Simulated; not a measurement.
# NbRu, r2SCAN: a self-consistent calculation at fixed positions

Program: an electronic-structure code (development build), plane waves with its own PAW datasets. The cell matches entry 1538200 of the Crystallography Open Database, at 1.007 times its volume per atom.

## Input

Lengths are in Å, energies in eV and positions fractional. Keys for the starting density, mixing and convergence are left out.

```yaml
crystal:
  lattice:
    - [3.00653733, 0.0, 0.0]
    - [0.0, 3.00653733, 0.0]
    - [0.0, 0.0, 3.38736539]
  atoms:
    - { symbol: Nb, position: [0.0, 0.0, 0.0] }
    - { symbol: Ru, position: [0.5, 0.5, 0.5] }
kpoints:
  mp_grid: { grid: [6, 6, 5], shift: [0.0, 0.0, 0.0] }
magnetization:
  spin_polarized: false
scf:
  occupations: { method: fermi_dirac }
  lower_state_search: "off"
hamiltonian:
  pseudopotentials: { kind: paw }
  xc: r2scan
basis:
  ecutwfc: 500
```

## Result

- Free energy: -10454.7695 eV per cell, -5227.3847 eV per atom (its zero depends on the PAW datasets)
- Energy extrapolated to zero smearing: -10454.7236 eV per cell
- Valence electrons: 29
- k-points at the start of the run: 30
- Spin: not polarised

Electrons near each atom are the smooth valence density's integral over a sphere (radii in Å: Nb 1.40, Ru 1.40). The spheres may overlap, only waves up to 11 Å⁻¹ are summed, and the values aren't ionic charges.

| Atom | Electrons |
|---|---|
| Nb 1 | 11.54 |
| Ru 2 | 15.44 |

Long-wave Fourier components of the smooth valence density, as its integral over the cell times exp(-iG·r), in electrons:

| h k l | d, Å | Re | Im |
|---|---|---|---|
| 0 0 1 | 3.387 | -3.04 | 0.00 |
| 0 1 0 | 3.006 | -2.92 | 0.00 |
| 1 0 0 | 3.006 | -2.92 | 0.00 |
| 0 1 1 | 2.249 | 11.4 | 0.00 |
| 0 1 -1 | 2.249 | 11.4 | 0.00 |
| 1 0 1 | 2.249 | 11.4 | 0.00 |
| 1 0 -1 | 2.249 | 11.4 | 0.00 |
| 1 1 0 | 2.126 | 10.4 | 0.00 |
| 1 -1 0 | 2.126 | 10.4 | 0.00 |
| 1 1 1 | 1.801 | -1.74 | 0.00 |
| 1 1 -1 | 1.801 | -1.74 | 0.00 |
| 1 -1 1 | 1.801 | -1.74 | 0.00 |
| 1 -1 -1 | 1.801 | -1.74 | 0.00 |
| 0 0 2 | 1.694 | 6.64 | 0.00 |

This state isn't known to be the ground state.
